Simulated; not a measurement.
# Ir4Cm2, r2SCAN +U with spin-orbit coupling: a self-consistent calculation at fixed positions

Program: an electronic-structure code (development build), plane waves with its own PAW datasets. The cell matches entry 1524325 of the Crystallography Open Database, at 0.993 times its volume per atom.

## Input

Lengths are in Å, energies in eV and positions fractional. Keys for the starting density, mixing and convergence are left out.

```yaml
crystal:
  lattice:
    - [0.0, 3.77147, 3.77147]
    - [3.77147, 0.0, 3.77147]
    - [3.77147, 3.77147, 0.0]
  atoms:
    - { symbol: Ir, position: [0.625, 0.625, 0.625], spin: 1, spin_axis: [0.70711, 0.70711, 0.0] }
    - { symbol: Ir, position: [0.125, 0.625, 0.625], spin: 1, spin_axis: [0.70711, 0.70711, 0.0] }
    - { symbol: Ir, position: [0.625, 0.625, 0.125], spin: 1, spin_axis: [0.70711, 0.70711, 0.0] }
    - { symbol: Ir, position: [0.625, 0.125, 0.625], spin: 1, spin_axis: [0.70711, 0.70711, 0.0] }
    - { symbol: Cm, position: [0.0, 0.0, 0.0], spin: 7, spin_axis: [0.70711, 0.70711, 0.0] }
    - { symbol: Cm, position: [0.25, 0.25, 0.25], spin: 7, spin_axis: [0.70711, 0.70711, 0.0] }
kpoints:
  mp_grid: { grid: [4, 4, 4], shift: [0.0, 0.0, 0.0] }
magnetization:
  noncollinear: true
  spin_orbit: true
scf:
  occupations: { method: fermi_dirac }
hamiltonian:
  pseudopotentials: { kind: paw_fr }
  xc: r2scan
  hubbard:
    projectors: all-electron-ortho-atomic
    sites: [{ species: Cm, l: f, u: 3.76, j: 0.71 }]
basis:
  ecutwfc: 500
```

## Result

- Free energy: -80049.3336 eV per cell, -13341.5556 eV per atom (its zero depends on the PAW datasets)
- Energy extrapolated to zero smearing: -80049.2731 eV per cell
- Valence electrons: 104
- k-points at the start of the run: 18
- Spin: spinor wavefunctions
- Total spin moment of the cell: about (9.2, 9.2, 0.0) μB

Electrons near each atom are the smooth valence density's integral over a sphere (radii in Å: Ir 1.40, Cm 1.40). The spheres may overlap, only waves up to 11 Å⁻¹ are summed, and the values aren't ionic charges. The spin moments are the program's own, under a smooth weight round each atom that overlaps its neighbours', so an atom can show some of a neighbour's spin and they needn't add up to the total.

| Atom | Electrons | Spin moment (x, y, z), μB |
|---|---|---|
| Ir 1 | 16.21 | -0.09, -0.09, 0.00 |
| Ir 2 | 16.21 | -0.09, -0.09, 0.00 |
| Ir 3 | 16.21 | -0.09, -0.09, 0.00 |
| Ir 4 | 16.21 | -0.09, -0.09, 0.00 |
| Cm 5 | 15.44 | 4.20, 4.20, 0.00 |
| Cm 6 | 15.44 | 4.20, 4.20, 0.00 |

Eigenvalues of the Hubbard occupation matrices (spin and orbital together):

- Cm 5 5f: 0.01 0.01 0.01 0.02 0.02 0.02 0.02 0.99 0.99 0.99 0.99 0.99 1.00 1.00
- Cm 6 5f: 0.01 0.01 0.01 0.02 0.02 0.02 0.02 0.99 0.99 0.99 0.99 0.99 1.00 1.00

Long-wave Fourier components of the smooth valence density, as its integral over the cell times exp(-iG·r), in electrons:

| h k l | d, Å | Re | Im |
|---|---|---|---|
| 0 0 1 | 4.355 | -5.60 | 5.60 |
| 0 1 0 | 4.355 | -5.60 | 5.60 |
| 1 0 0 | 4.355 | -5.60 | 5.60 |
| 1 1 1 | 4.355 | -5.60 | -5.60 |
| 0 1 -1 | 2.667 | 16.5 | 0.00 |
| 1 0 -1 | 2.667 | 16.5 | 0.00 |
| 1 1 2 | 2.667 | 16.5 | 0.00 |
| 1 2 1 | 2.667 | 16.5 | 0.00 |
| 1 -1 0 | 2.667 | 16.5 | 0.00 |
| 2 1 1 | 2.667 | 16.5 | 0.00 |
| 0 1 2 | 2.274 | 16.8 | 16.8 |
| 0 2 1 | 2.274 | 16.8 | 16.8 |
| 1 0 2 | 2.274 | 16.8 | 16.8 |
| 1 1 -1 | 2.274 | 16.8 | -16.8 |

This state isn't known to be the ground state. An open f shell has many self-consistent states, and a run often ends in a higher one.
